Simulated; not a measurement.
# In2CdS4, r2SCAN: a self-consistent calculation at fixed positions

Program: an electronic-structure code (development build), plane waves with its own PAW datasets. The cell is a known structure type with other elements put in, at an estimated volume. It was generated, and needn't be a real material.

## Input

Lengths are in Å, energies in eV and positions fractional. Keys for the starting density, mixing and convergence are left out.

```yaml
crystal:
  lattice:
    - [0.0, 5.829191, 0.0]
    - [5.829191, 0.0, 0.0]
    - [2.914595, 2.914595, -5.265716]
  atoms:
    - { symbol: In, position: [0.5, 0.5, 0.0] }
    - { symbol: In, position: [0.75, 0.25, 0.5] }
    - { symbol: Cd, position: [0.0, 0.0, 0.0] }
    - { symbol: S, position: [0.4, 0.41, 0.72] }
    - { symbol: S, position: [0.59, 0.12, 0.28] }
    - { symbol: S, position: [0.88, 0.87, 0.72] }
    - { symbol: S, position: [0.13, 0.6, 0.28] }
kpoints:
  mp_grid: { grid: [4, 4, 4], shift: [0.0, 0.0, 0.0] }
magnetization:
  spin_polarized: false
scf:
  occupations: { method: fermi_dirac }
  lower_state_search: "off"
hamiltonian:
  pseudopotentials: { kind: paw }
  xc: r2scan
basis:
  ecutwfc: 500
```

## Result

- Free energy: -23120.2338 eV per cell, -3302.8905 eV per atom (its zero depends on the PAW datasets)
- Energy extrapolated to zero smearing: -23120.2338 eV per cell
- Valence electrons: 70
- k-points at the start of the run: 14
- Spin: not polarised

Electrons near each atom are the smooth valence density's integral over a sphere (radii in Å: In 1.40, Cd 1.40, S 1.32). The spheres may overlap, only waves up to 11 Å⁻¹ are summed, and the values aren't ionic charges.

| Atom | Electrons |
|---|---|
| In 1 | 11.58 |
| In 2 | 11.66 |
| Cd 3 | 18.61 |
| S 4 | 5.39 |
| S 5 | 5.39 |
| S 6 | 5.39 |
| S 7 | 5.39 |

Long-wave Fourier components of the smooth valence density, as the integral over the cell of the density times exp(-iG·r), in electrons:

| h k l | d, Å | Re | Im |
|---|---|---|---|
| 0 0 1 | 5.266 | 13.7 | 0.00 |
| 0 1 0 | 5.100 | 5.61 | -9.83 |
| 0 1 1 | 5.100 | 5.61 | 9.83 |
| 1 0 0 | 5.100 | 5.61 | 9.83 |
| 1 0 1 | 5.100 | 5.61 | -9.83 |
| 1 1 1 | 4.122 | 15.9 | 0.00 |
| 1 -1 0 | 4.122 | 15.9 | 0.00 |
| 1 1 0 | 3.246 | 30.1 | 11.8 |
| 1 1 2 | 3.246 | 30.1 | -11.8 |
| 1 -1 1 | 3.246 | 30.1 | 11.8 |
| 1 -1 -1 | 3.246 | 30.1 | -11.8 |
| 0 1 2 | 3.007 | 6.84 | -7.57 |
| 0 1 -1 | 3.007 | 6.84 | 7.57 |
| 1 0 2 | 3.007 | 6.84 | 7.57 |

This state isn't known to be the ground state.
